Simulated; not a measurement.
# Bi4C10Si2, PBE: a self-consistent calculation at fixed positions

Program: an electronic-structure code (development build), plane waves with its own PAW datasets. The cell is a known structure type with other elements put in, then strained and with its atoms displaced. It was generated, and needn't be a real material.

## Input

Lengths are in Å, energies in eV and positions fractional. Keys for the starting density, mixing and convergence are left out.

```yaml
crystal:
  lattice:
    - [0.042356, 5.237205, -0.015578]
    - [7.421228, -2.558199, 0.111225]
    - [-0.070986, 0.015246, -5.192141]
  atoms:
    - { symbol: Bi, position: [0.4031, 0.360121, 0.718993] }
    - { symbol: Bi, position: [0.616347, 0.651049, 0.259114] }
    - { symbol: Bi, position: [0.069894, 0.656998, 0.763807] }
    - { symbol: Bi, position: [0.979997, 0.350245, 0.2324] }
    - { symbol: C, position: [0.589909, 0.977855, 0.470726] }
    - { symbol: C, position: [0.418433, 0.997644, 0.981949] }
    - { symbol: C, position: [0.259538, 0.183781, 0.3266] }
    - { symbol: C, position: [0.74444, 0.811807, 0.819305] }
    - { symbol: C, position: [0.069602, 0.813746, 0.310415] }
    - { symbol: C, position: [0.951064, 0.204976, 0.830309] }
    - { symbol: Si, position: [0.680132, 0.995312, 0.787137] }
    - { symbol: Si, position: [0.309557, 0.009909, 0.297352] }
    - { symbol: C, position: [0.753551, 0.500128, 0.528134] }
    - { symbol: C, position: [0.263926, 0.485241, 0.028908] }
    - { symbol: C, position: [0.219128, 0.506597, 0.517165] }
    - { symbol: C, position: [0.741991, 0.493581, 0.025428] }
kpoints:
  mp_grid: { grid: [4, 3, 4], shift: [0.0, 0.0, 0.0] }
magnetization:
  spin_polarized: false
scf:
  occupations: { method: fermi_dirac }
  lower_state_search: "off"
hamiltonian:
  pseudopotentials: { kind: paw }
  xc: pbe
basis:
  ecutwfc: 420
```

## Result

- Free energy: -53317.1707 eV per cell, -3332.3232 eV per atom (its zero depends on the PAW datasets)
- Energy extrapolated to zero smearing: -53317.0153 eV per cell
- Valence electrons: 108
- k-points at the start of the run: 26
- Spin: not polarised

Electrons near each atom are the smooth valence density's integral over a sphere (radii in Å: Bi 1.40, C 1.06, Si 1.40). The spheres may overlap, only waves up to 11 Å⁻¹ are summed, and the values aren't ionic charges.

| Atom | Electrons |
|---|---|
| Bi 1 | 13.41 |
| Bi 2 | 13.35 |
| Bi 3 | 13.25 |
| Bi 4 | 13.58 |
| C 5 | 3.82 |
| C 6 | 3.87 |
| C 7 | 4.01 |
| C 8 | 3.77 |
| C 9 | 3.71 |
| C 10 | 3.62 |
| Si 11 | 5.86 |
| Si 12 | 6.22 |
| C 13 | 3.93 |
| C 14 | 4.11 |
| C 15 | 4.08 |
| C 16 | 3.90 |

Long-wave Fourier components of the smooth valence density, as its integral over the cell times exp(-iG·r), in electrons:

| h k l | d, Å | Re | Im |
|---|---|---|---|
| 0 1 0 | 7.440 | -26.6 | 0.92 |
| 0 0 1 | 5.191 | -0.55 | -0.73 |
| 1 0 0 | 4.965 | 2.22 | -2.64 |
| 1 -1 0 | 4.915 | 2.96 | 1.95 |
| 0 1 -1 | 4.313 | 1.15 | 0.65 |
| 0 1 1 | 4.203 | -0.53 | -0.43 |
| 0 2 0 | 3.720 | 0.60 | 2.29 |
| 1 1 0 | 3.631 | -14.5 | 0.34 |
| 1 -1 1 | 3.596 | 3.68 | -0.14 |
| 1 0 -1 | 3.594 | -3.96 | 2.82 |
| 1 0 1 | 3.582 | 9.78 | 0.61 |
| 1 -2 0 | 3.572 | -14.9 | 0.55 |
| 1 -1 -1 | 3.542 | -9.32 | 3.71 |
| 0 2 -1 | 3.064 | 0.38 | -0.13 |

This state isn't known to be the ground state.
